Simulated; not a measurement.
# Ba2Zn2S2O, BLYP: a self-consistent calculation at fixed positions

Program: an electronic-structure code (development build), plane waves with its own PAW datasets. The cell is a crystal's, with a point defect. It was generated, and needn't be a real material.

## Input

Lengths are in Å, energies in eV and positions fractional. Keys for the starting density, mixing and convergence are left out.

```yaml
crystal:
  lattice:
    - [3.772788, -0.018204, -0.029023]
    - [1.915925, -6.293297, -0.084036]
    - [0.044814, -0.066176, -6.032011]
  atoms:
    - { symbol: Ba, position: [0.370596, 0.21448, 0.701315] }
    - { symbol: Ba, position: [0.632804, 0.739863, 0.238415] }
    - { symbol: Zn, position: [0.062609, 0.820536, 0.725077] }
    - { symbol: Zn, position: [0.886945, 0.227249, 0.242535] }
    - { symbol: S, position: [0.693423, 0.626693, 0.773619] }
    - { symbol: S, position: [0.305807, 0.409991, 0.218406] }
    - { symbol: O, position: [0.987525, 0.03951, 0.51118] }
kpoints:
  mp_grid: { grid: [5, 3, 3], shift: [0.5, 0.0, 0.0] }
magnetization:
  spin_polarized: false
scf:
  occupations: { method: fermi_dirac }
  lower_state_search: "off"
hamiltonian:
  pseudopotentials: { kind: paw }
  xc: blyp
basis:
  ecutwfc: 420
```

## Result

- Free energy: -20981.6079 eV per cell, -2997.3726 eV per atom (its zero depends on the PAW datasets)
- Energy extrapolated to zero smearing: -20981.6011 eV per cell
- Valence electrons: 62
- k-points at the start of the run: 23
- Spin: not polarised

Electrons near each atom are the smooth valence density's integral over a sphere (radii in Å: Ba 1.40, Zn 1.40, S 1.32, O 0.95). The spheres may overlap, only waves up to 11 Å⁻¹ are summed, and the values aren't ionic charges.

| Atom | Electrons |
|---|---|
| Ba 1 | 7.50 |
| Ba 2 | 7.51 |
| Zn 3 | 11.86 |
| Zn 4 | 11.73 |
| S 5 | 5.54 |
| S 6 | 5.63 |
| O 7 | 5.74 |

Long-wave Fourier components of the smooth valence density, as its integral over the cell times exp(-iG·r), in electrons:

| h k l | d, Å | Re | Im |
|---|---|---|---|
| 0 1 0 | 6.283 | 5.20 | -1.28 |
| 0 0 1 | 6.030 | -6.63 | 0.02 |
| 0 1 1 | 4.399 | -19.7 | 6.89 |
| 0 1 -1 | 4.304 | 5.52 | -3.72 |
| 1 1 0 | 3.622 | 9.37 | -1.43 |
| 1 0 0 | 3.604 | 11.9 | 2.93 |
| 0 2 0 | 3.141 | -15.4 | -0.42 |
| 1 1 1 | 3.134 | -15.0 | -1.95 |
| 1 0 1 | 3.104 | 3.58 | 2.98 |
| 1 0 -1 | 3.083 | -13.8 | -0.39 |
| 1 1 -1 | 3.077 | 5.68 | -0.02 |
| 0 0 2 | 3.015 | -23.2 | -6.80 |
| 1 2 0 | 2.816 | 4.64 | -0.88 |
| 0 2 1 | 2.811 | -5.50 | 3.65 |

This state isn't known to be the ground state.
